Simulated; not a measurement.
# TmSi6, r2SCAN: a self-consistent calculation at fixed positions

Program: an electronic-structure code (development build), plane waves with its own PAW datasets. The cell is a known structure type with other elements put in, then strained and with its atoms displaced. It was generated, and needn't be a real material.

## Input

Lengths are in Å, energies in eV and positions fractional. Keys for the starting density, mixing and convergence are left out.

```yaml
crystal:
  lattice:
    - [4.993202, -0.047771, 0.023923]
    - [-0.047771, 4.939231, -0.006474]
    - [0.023923, -0.006474, 4.942132]
  atoms:
    - { symbol: Tm, position: [0.982351, 0.006734, 0.998879] }
    - { symbol: Si, position: [0.224518, 0.498927, 0.473492] }
    - { symbol: Si, position: [0.493562, 0.198258, 0.496917] }
    - { symbol: Si, position: [0.766874, 0.486049, 0.508989] }
    - { symbol: Si, position: [0.496456, 0.805433, 0.491542] }
    - { symbol: Si, position: [0.515877, 0.488885, 0.197763] }
    - { symbol: Si, position: [0.495477, 0.517689, 0.775896] }
kpoints:
  mp_grid: { grid: [4, 4, 4], shift: [0.0, 0.5, 0.5] }
magnetization:
  spin_polarized: false
scf:
  occupations: { method: methfessel_paxton, width: 0.0131 }
hamiltonian:
  pseudopotentials: { kind: paw }
  xc: r2scan
basis:
  ecutwfc: 500
```

## Result

- Free energy: -16739.5791 eV per cell, -2391.3684 eV per atom (its zero depends on the PAW datasets)
- Energy extrapolated to zero smearing: -16739.5792 eV per cell
- Valence electrons: 47
- k-points at the start of the run: 32
- Spin: not polarised

Electrons near each atom are the smooth valence density's integral over a sphere (radii in Å: Tm 1.40, Si 1.40). The spheres may overlap, only waves up to 11 Å⁻¹ are summed, and the values aren't ionic charges.

| Atom | Electrons |
|---|---|
| Tm 1 | 20.75 |
| Si 2 | 4.97 |
| Si 3 | 5.18 |
| Si 4 | 5.12 |
| Si 5 | 5.06 |
| Si 6 | 4.97 |
| Si 7 | 5.18 |

Long-wave Fourier components of the smooth valence density, as its integral over the cell times exp(-iG·r), in electrons:

| h k l | d, Å | Re | Im |
|---|---|---|---|
| 1 0 0 | 4.992 | 9.53 | 2.22 |
| 0 0 1 | 4.942 | 10.4 | -0.22 |
| 0 1 0 | 4.939 | 10.8 | -0.99 |
| 1 -1 0 | 3.545 | 18.7 | 2.53 |
| 1 0 1 | 3.529 | 19.1 | 2.14 |
| 0 1 -1 | 3.498 | 18.7 | -0.74 |
| 1 0 -1 | 3.495 | 19.3 | 1.89 |
| 0 1 1 | 3.489 | 18.2 | -0.36 |
| 1 1 0 | 3.478 | 18.9 | 0.94 |
| 1 -1 1 | 2.892 | 16.5 | 2.58 |
| 1 -1 -1 | 2.869 | 16.5 | 2.19 |
| 1 1 1 | 2.851 | 16.6 | 1.26 |
| 1 1 -1 | 2.837 | 16.0 | 0.88 |
| 2 0 0 | 2.496 | 15.1 | 3.03 |

This state isn't known to be the ground state.
